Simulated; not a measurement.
# Cd2Cr2O8, r2SCAN +U: a self-consistent calculation at fixed positions

Program: an electronic-structure code (development build), plane waves with its own PAW datasets. The cell is strained, with displaced atoms. It was generated, and needn't be a real material. It carries a charge of +1 e.

## Input

Lengths are in Å, energies in eV and positions fractional. Keys for the starting density, mixing and convergence are left out.

```yaml
crystal:
  lattice:
    - [2.802279, 4.295898, 0.000515]
    - [2.797998, -4.293112, 0.015316]
    - [-0.01931, 0.011752, -6.82981]
  atoms:
    - { symbol: Cd, position: [0.008114, 0.976993, 0.003188] }
    - { symbol: Cd, position: [0.01259, 0.022039, 0.488807] }
    - { symbol: Cr, position: [0.364317, 0.647821, 0.753656] }
    - { symbol: Cr, position: [0.647066, 0.354172, 0.255184] }
    - { symbol: O, position: [0.234743, 0.766071, 0.95817] }
    - { symbol: O, position: [0.762681, 0.224365, 0.476427] }
    - { symbol: O, position: [0.774038, 0.25219, 0.026582] }
    - { symbol: O, position: [0.224845, 0.7466, 0.541518] }
    - { symbol: O, position: [0.226831, 0.271821, 0.744999] }
    - { symbol: O, position: [0.752251, 0.703686, 0.247453] }
    - { symbol: O, position: [0.295899, 0.262142, 0.249851] }
    - { symbol: O, position: [0.71834, 0.767902, 0.754014] }
kpoints:
  mp_grid: { grid: [4, 4, 3], shift: [0.0, 0.0, 0.5] }
magnetization:
  spin_polarized: false
scf:
  occupations: { method: fermi_dirac }
  lower_state_search: "off"
hamiltonian:
  pseudopotentials: { kind: paw }
  xc: r2scan
  hubbard:
    projectors: all-electron-ortho-atomic
    sites: [{ species: Cd, l: d, u_eff: 3.61 }]
total_charge: 1
basis:
  ecutwfc: 500
```

## Result

- Free energy: -27851.6605 eV per cell, -2320.9717 eV per atom (its zero depends on the PAW datasets)
- Energy extrapolated to zero smearing: -27851.5758 eV per cell
- Valence electrons: 115
- k-points at the start of the run: 26
- Spin: not polarised

Electrons near each atom are the smooth valence density's integral over a sphere (radii in Å: Cd 1.40, Cr 1.40, O 0.95). The spheres may overlap, only waves up to 11 Å⁻¹ are summed, and the values aren't ionic charges.

| Atom | Electrons |
|---|---|
| Cd 1 | 18.95 |
| Cd 2 | 18.93 |
| Cr 3 | 15.35 |
| Cr 4 | 15.36 |
| O 5 | 5.64 |
| O 6 | 5.56 |
| O 7 | 5.47 |
| O 8 | 5.53 |
| O 9 | 5.61 |
| O 10 | 5.69 |
| O 11 | 5.68 |
| O 12 | 5.66 |

Eigenvalues of the Hubbard occupation matrices (for one spin):

- Cd 1 4d: 0.96 0.99 1.00 1.00 1.00
- Cd 2 4d: 0.96 0.99 1.00 1.00 1.00

Long-wave Fourier components of the smooth valence density, as the integral over the cell of the density times exp(-iG·r), in electrons:

| h k l | d, Å | Re | Im |
|---|---|---|---|
| 0 0 1 | 6.830 | -0.04 | -0.42 |
| 1 0 0 | 4.693 | 19.6 | -1.45 |
| 0 1 0 | 4.689 | 18.2 | -0.01 |
| 1 -1 0 | 4.295 | 25.9 | -1.39 |
| 0 1 -1 | 3.878 | 20.9 | 4.66 |
| 1 0 -1 | 3.873 | -20.3 | 0.93 |
| 1 0 1 | 3.863 | 20.5 | -0.49 |
| 0 1 1 | 3.854 | -21.1 | 5.51 |
| 1 -1 1 | 3.641 | -24.4 | -5.94 |
| 1 -1 -1 | 3.630 | 24.1 | -2.18 |
| 0 0 2 | 3.415 | 7.35 | 2.15 |
| 1 1 0 | 2.800 | 42.8 | -1.98 |
| 0 1 -2 | 2.769 | 38.1 | -1.76 |
| 1 0 -2 | 2.765 | 39.5 | -1.81 |

This state isn't known to be the ground state. Spin polarisation was switched off, and a magnetic state may lie much lower.
